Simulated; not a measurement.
# Br6C2H2, PBE with spin-orbit coupling: a self-consistent calculation at fixed positions

Program: an electronic-structure code (development build), plane waves with its own PAW datasets. The cell matches entry 1504396 of the Crystallography Open Database, at 0.994 times its volume per atom.

## Input

Lengths are in Å, energies in eV and positions fractional. Keys for the starting density, mixing and convergence are left out.

```yaml
crystal:
  lattice:
    - [3.155559, 5.465586, 0.0]
    - [-3.155559, 5.465586, 0.0]
    - [0.0, 0.0, 7.271424]
  atoms:
    - { symbol: Br, position: [0.69118, 0.94259, 0.0] }
    - { symbol: Br, position: [0.05741, 0.63377, 0.5] }
    - { symbol: Br, position: [0.36623, 0.69118, 0.0] }
    - { symbol: Br, position: [0.30882, 0.05741, 0.5] }
    - { symbol: Br, position: [0.94259, 0.36623, 0.0] }
    - { symbol: Br, position: [0.63377, 0.30882, 0.5] }
    - { symbol: C, position: [0.6667, 0.6666, 0.084] }
    - { symbol: C, position: [0.3334, 0.3333, 0.584] }
    - { symbol: H, position: [0.6667, 0.6666, 0.232] }
    - { symbol: H, position: [0.3334, 0.3333, 0.732] }
kpoints:
  mp_grid: { grid: [4, 4, 3], shift: [0.0, 0.0, 0.5] }
magnetization:
  noncollinear: true
  spin_orbit: true
scf:
  occupations: { method: fermi_dirac, width: 0.0582 }
hamiltonian:
  pseudopotentials: { kind: paw_fr }
  xc: pbe
basis:
  ecutwfc: 420
```

## Result

- Free energy: -17234.2061 eV per cell, -1723.4206 eV per atom (its zero depends on the PAW datasets)
- Energy extrapolated to zero smearing: -17234.2061 eV per cell
- Valence electrons: 52
- k-points at the start of the run: 26
- Spin: spinor wavefunctions, with every site's spin moment under 0.01 μB

Electrons near each atom are the smooth valence density's integral over a sphere (radii in Å: Br 1.40, C 1.06, H 0.66). The spheres may overlap, only waves up to 11 Å⁻¹ are summed, and the values aren't ionic charges.

| Atom | Electrons |
|---|---|
| Br 1 | 6.19 |
| Br 2 | 6.19 |
| Br 3 | 6.19 |
| Br 4 | 6.19 |
| Br 5 | 6.19 |
| Br 6 | 6.19 |
| C 7 | 4.10 |
| C 8 | 4.10 |
| H 9 | 0.89 |
| H 10 | 0.89 |

Long-wave Fourier components of the smooth valence density, as its integral over the cell times exp(-iG·r), in electrons:

| h k l | d, Å | Re | Im |
|---|---|---|---|
| 0 1 0 | 5.466 | -5.08 | 0.00 |
| 1 0 0 | 5.466 | -5.08 | 0.00 |
| 1 1 0 | 5.466 | -5.08 | 0.00 |
| 0 1 1 | 4.369 | 3.78 | 9.47 |
| 0 1 -1 | 4.369 | -3.78 | 9.46 |
| 1 0 1 | 4.369 | 3.78 | 9.46 |
| 1 0 -1 | 4.369 | -3.78 | 9.47 |
| 1 1 1 | 4.369 | -3.78 | -9.47 |
| 1 1 -1 | 4.369 | 3.78 | -9.47 |
| 0 0 2 | 3.636 | 23.5 | -5.20 |
| 1 -1 0 | 3.156 | -2.45 | 0.00 |
| 1 2 0 | 3.156 | -2.45 | 0.00 |
| 2 1 0 | 3.156 | -2.45 | 0.00 |
| 0 1 2 | 3.027 | -1.03 | 2.00 |

This state isn't known to be the ground state.
